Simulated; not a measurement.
# Ni2Bi4, PBE: a self-consistent calculation at fixed positions

Program: an electronic-structure code (development build), plane waves with its own PAW datasets. The cell is disordered. It was generated, and needn't be a real material.

## Input

Lengths are in Å, energies in eV and positions fractional. Keys for the starting density, mixing and convergence are left out.

```yaml
crystal:
  lattice:
    - [5.179986, -0.281212, -1.253749]
    - [-0.147937, 5.407837, 0.951534]
    - [0.079024, 0.229273, 5.223432]
  atoms:
    - { symbol: Ni, position: [0.081839, 0.737686, 0.918493] }
    - { symbol: Ni, position: [0.021357, 0.377054, 0.343985] }
    - { symbol: Bi, position: [0.191647, 0.899042, 0.406374] }
    - { symbol: Bi, position: [0.450997, 0.378796, 0.03452] }
    - { symbol: Bi, position: [0.668573, 0.631913, 0.500616] }
    - { symbol: Bi, position: [0.605891, 0.929307, 0.901159] }
kpoints:
  mp_grid: { grid: [4, 4, 4], shift: [0.5, 0.0, 0.0] }
magnetization:
  spin_polarized: false
scf:
  occupations: { method: fermi_dirac }
  lower_state_search: "off"
hamiltonian:
  pseudopotentials: { kind: paw }
  xc: pbe
basis:
  ecutwfc: 420
```

## Result

- Free energy: -61262.2968 eV per cell, -10210.3828 eV per atom (its zero depends on the PAW datasets)
- Energy extrapolated to zero smearing: -61262.2214 eV per cell
- Valence electrons: 96
- k-points at the start of the run: 32
- Spin: not polarised

Electrons near each atom are the smooth valence density's integral over a sphere (radii in Å: Ni 1.38, Bi 1.40). The spheres may overlap, only waves up to 11 Å⁻¹ are summed, and the values aren't ionic charges.

| Atom | Electrons |
|---|---|
| Ni 1 | 17.44 |
| Ni 2 | 17.25 |
| Bi 3 | 12.91 |
| Bi 4 | 12.88 |
| Bi 5 | 12.93 |
| Bi 6 | 12.91 |

Long-wave Fourier components of the smooth valence density, as its integral over the cell times exp(-iG·r), in electrons:

| h k l | d, Å | Re | Im |
|---|---|---|---|
| 0 1 0 | 5.349 | -9.31 | 17.6 |
| 1 0 0 | 5.189 | 8.34 | -7.21 |
| 0 0 1 | 5.000 | 4.62 | -7.63 |
| 0 1 1 | 4.071 | -11.7 | 14.2 |
| 1 0 -1 | 4.032 | -3.21 | 6.38 |
| 1 -1 0 | 3.871 | -6.22 | -7.91 |
| 1 -1 -1 | 3.616 | -9.20 | -5.33 |
| 1 1 0 | 3.593 | -5.24 | 0.86 |
| 0 1 -1 | 3.341 | 20.9 | -5.66 |
| 1 0 1 | 3.283 | -15.2 | -13.6 |
| 1 1 -1 | 2.930 | 19.9 | 30.7 |
| 1 1 1 | 2.905 | -8.86 | 36.6 |
| 1 -1 1 | 2.701 | 2.14 | -4.70 |
| 0 2 0 | 2.674 | -6.22 | 22.8 |

This state isn't known to be the ground state.
